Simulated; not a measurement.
# S8Na4Ga4Pt12C4, r2SCAN: a self-consistent calculation at fixed positions

Program: an electronic-structure code (development build), plane waves with its own PAW datasets. The cell is a stack of two films. It was generated, and needn't be a real material.

## Input

Lengths are in Å, energies in eV and positions fractional. Keys for the starting density, mixing and convergence are left out.

```yaml
crystal:
  lattice:
    - [6.122853, 0.017329, 0.056657]
    - [0.127125, -5.208134, -0.061622]
    - [0.153823, 0.198768, 16.511894]
  atoms:
    - { symbol: S, position: [0.183898, 0.864276, 0.084077] }
    - { symbol: S, position: [0.986298, 0.906042, 0.421082] }
    - { symbol: S, position: [0.00819, 0.408882, 0.59131] }
    - { symbol: S, position: [0.188557, 0.357035, 0.246284] }
    - { symbol: Na, position: [0.079111, 0.38177, 0.08418] }
    - { symbol: Na, position: [0.073943, 0.408117, 0.415289] }
    - { symbol: Na, position: [0.085464, 0.904781, 0.586358] }
    - { symbol: Na, position: [0.078513, 0.865392, 0.243776] }
    - { symbol: S, position: [0.593246, 0.26791, 0.10203] }
    - { symbol: S, position: [0.551702, 0.51907, 0.444326] }
    - { symbol: S, position: [0.552966, 0.013757, 0.546392] }
    - { symbol: S, position: [0.612928, 0.779082, 0.222735] }
    - { symbol: Ga, position: [0.552841, 0.864536, 0.091971] }
    - { symbol: Ga, position: [0.6325, 0.908286, 0.431969] }
    - { symbol: Ga, position: [0.627265, 0.403036, 0.567087] }
    - { symbol: Ga, position: [0.530931, 0.373236, 0.227489] }
    - { symbol: Pt, position: [0.918625, 0.934205, 0.926792] }
    - { symbol: Pt, position: [0.431495, 0.373771, 0.800433] }
    - { symbol: Pt, position: [0.946346, 0.446591, 0.724735] }
    - { symbol: Pt, position: [0.429103, 0.915874, 0.863916] }
    - { symbol: Pt, position: [0.636819, 0.752507, 0.724949] }
    - { symbol: Pt, position: [0.74136, 0.612379, 0.853765] }
    - { symbol: Pt, position: [0.227785, 0.238735, 0.946231] }
    - { symbol: Pt, position: [0.098454, 0.09496, 0.803869] }
    - { symbol: Pt, position: [0.748007, 0.07536, 0.806527] }
    - { symbol: Pt, position: [0.627206, 0.233948, 0.948764] }
    - { symbol: Pt, position: [0.112085, 0.60018, 0.854906] }
    - { symbol: Pt, position: [0.258001, 0.719155, 0.722458] }
    - { symbol: C, position: [0.926386, 0.801249, 0.779208] }
    - { symbol: C, position: [0.407756, 0.550022, 0.916988] }
    - { symbol: C, position: [0.933668, 0.319476, 0.885941] }
    - { symbol: C, position: [0.42309, 0.040209, 0.756013] }
kpoints:
  mp_grid: { grid: [3, 4, 1], shift: [0.5, 0.5, 0.0] }
magnetization:
  spin_polarized: false
scf:
  occupations: { method: fermi_dirac }
  lower_state_search: "off"
hamiltonian:
  pseudopotentials: { kind: paw }
  xc: r2scan
basis:
  ecutwfc: 500
```

## Result

- Free energy: -179779.4754 eV per cell, -5618.1086 eV per atom (its zero depends on the PAW datasets)
- Energy extrapolated to zero smearing: -179779.2953 eV per cell
- Valence electrons: 368
- k-points at the start of the run: 6
- Spin: not polarised

Electrons near each atom are the smooth valence density's integral over a sphere (radii in Å: S 1.32, Na 1.40, Ga 1.40, Pt 1.40, C 1.06). The spheres may overlap, only waves up to 11 Å⁻¹ are summed, and the values aren't ionic charges.

| Atom | Electrons |
|---|---|
| S 1 | 5.31 |
| S 2 | 5.42 |
| S 3 | 5.51 |
| S 4 | 5.45 |
| Na 5 | 8.45 |
| Na 6 | 8.32 |
| Na 7 | 8.41 |
| Na 8 | 8.34 |
| S 9 | 5.63 |
| S 10 | 5.55 |
| S 11 | 5.71 |
| S 12 | 5.44 |
| Ga 13 | 12.30 |
| Ga 14 | 12.72 |
| Ga 15 | 12.32 |
| Ga 16 | 12.46 |
| Pt 17 | 18.05 |
| Pt 18 | 18.25 |
| Pt 19 | 17.92 |
| Pt 20 | 18.35 |
| Pt 21 | 18.23 |
| Pt 22 | 18.70 |
| Pt 23 | 17.77 |
| Pt 24 | 18.80 |
| Pt 25 | 19.14 |
| Pt 26 | 17.70 |
| Pt 27 | 18.72 |
| Pt 28 | 17.96 |
| C 29 | 4.93 |
| C 30 | 3.97 |
| C 31 | 4.44 |
| C 32 | 4.50 |

Long-wave Fourier components of the smooth valence density, as its integral over the cell times exp(-iG·r), in electrons:

| h k l | d, Å | Re | Im |
|---|---|---|---|
| 0 0 1 | 16.506 | 70.2 | 124 |
| 0 0 2 | 8.253 | -45.0 | 71.7 |
| 1 0 0 | 6.121 | -8.63 | 10.3 |
| 1 0 1 | 5.775 | -8.26 | 2.52 |
| 1 0 -1 | 5.703 | 2.16 | -25.0 |
| 0 0 3 | 5.502 | -65.3 | -5.99 |
| 0 1 0 | 5.207 | 3.49 | 2.38 |
| 0 1 -1 | 5.001 | 26.4 | -16.2 |
| 1 0 2 | 4.962 | -8.03 | 21.2 |
| 0 1 1 | 4.932 | 4.94 | -20.5 |
| 1 0 -2 | 4.872 | -0.06 | -0.57 |
| 0 1 -2 | 4.453 | 11.1 | -41.8 |
| 0 1 2 | 4.357 | 26.0 | -11.3 |
| 1 0 3 | 4.131 | 17.8 | -8.87 |

This state isn't known to be the ground state.
